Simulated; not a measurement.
# S4BInCd, a composed functional: a self-consistent calculation at fixed positions

Program: an electronic-structure code (development build), plane waves with its own PAW datasets. The cell is a known structure type with other elements put in, then strained and with its atoms displaced. It was generated, and needn't be a real material.

## Input

Lengths are in Å, energies in eV and positions fractional. Keys for the starting density, mixing and convergence are left out.

```yaml
crystal:
  lattice:
    - [3.858653, -0.11108, 0.022043]
    - [-2.025525, 3.330904, -0.017045]
    - [0.071646, -0.022607, 12.04208]
  atoms:
    - { symbol: S, position: [0.974782, 0.998413, 0.334884] }
    - { symbol: S, position: [0.314545, 0.656765, 0.089952] }
    - { symbol: B, position: [0.356134, 0.671187, 0.280361] }
    - { symbol: In, position: [0.364104, 0.70254, 0.803247] }
    - { symbol: Cd, position: [0.013938, 0.994801, 0.536143] }
    - { symbol: S, position: [0.702315, 0.331743, 0.931643] }
    - { symbol: S, position: [0.371893, 0.700813, 0.606311] }
kpoints:
  mp_grid: { grid: [6, 6, 2], shift: [0.5, 0.5, 0.0] }
magnetization:
  spin_polarized: false
scf:
  occupations: { method: cold, width: 0.1156 }
  lower_state_search: "off"
hamiltonian:
  pseudopotentials: { kind: paw }
  xc:
    exchange: { pbe: { weight: 1.0, kappa: 0.875, mu: 0.1707 } }
    correlation: lda
basis:
  ecutwfc: 420
```

## Result

- Free energy: -17677.1200 eV per cell, -2525.3029 eV per atom (its zero depends on the PAW datasets)
- Energy extrapolated to zero smearing: -17677.1197 eV per cell
- Valence electrons: 60
- k-points at the start of the run: 36
- Spin: not polarised

Electrons near each atom are the smooth valence density's integral over a sphere (radii in Å: S 1.32, B 1.15, In 1.40, Cd 1.40). The spheres may overlap, only waves up to 11 Å⁻¹ are summed, and the values aren't ionic charges.

| Atom | Electrons |
|---|---|
| S 1 | 5.29 |
| S 2 | 5.00 |
| B 3 | 2.26 |
| In 4 | 11.50 |
| Cd 5 | 19.12 |
| S 6 | 5.15 |
| S 7 | 5.72 |

Long-wave Fourier components of the smooth valence density, as its integral over the cell times exp(-iG·r), in electrons:

| h k l | d, Å | Re | Im |
|---|---|---|---|
| 0 0 1 | 12.041 | -12.6 | 11.2 |
| 0 0 2 | 6.021 | 9.27 | -1.43 |
| 0 0 3 | 4.014 | -13.3 | 9.62 |
| 1 -1 0 | 3.408 | 7.14 | 10.3 |
| 1 -1 1 | 3.289 | -22.6 | -2.43 |
| 0 1 0 | 3.271 | 10.1 | 12.2 |
| 1 -1 -1 | 3.269 | -14.6 | 5.13 |
| 1 0 0 | 3.239 | 6.74 | -9.95 |
| 0 1 -1 | 3.159 | -12.1 | 0.49 |
| 0 1 1 | 3.154 | -22.9 | -1.90 |
| 1 0 1 | 3.134 | -12.5 | -3.23 |
| 1 0 -1 | 3.122 | -20.4 | 5.48 |
| 0 0 4 | 3.010 | 4.71 | -21.7 |
| 1 -1 2 | 2.981 | 12.6 | -12.5 |

This state isn't known to be the ground state.
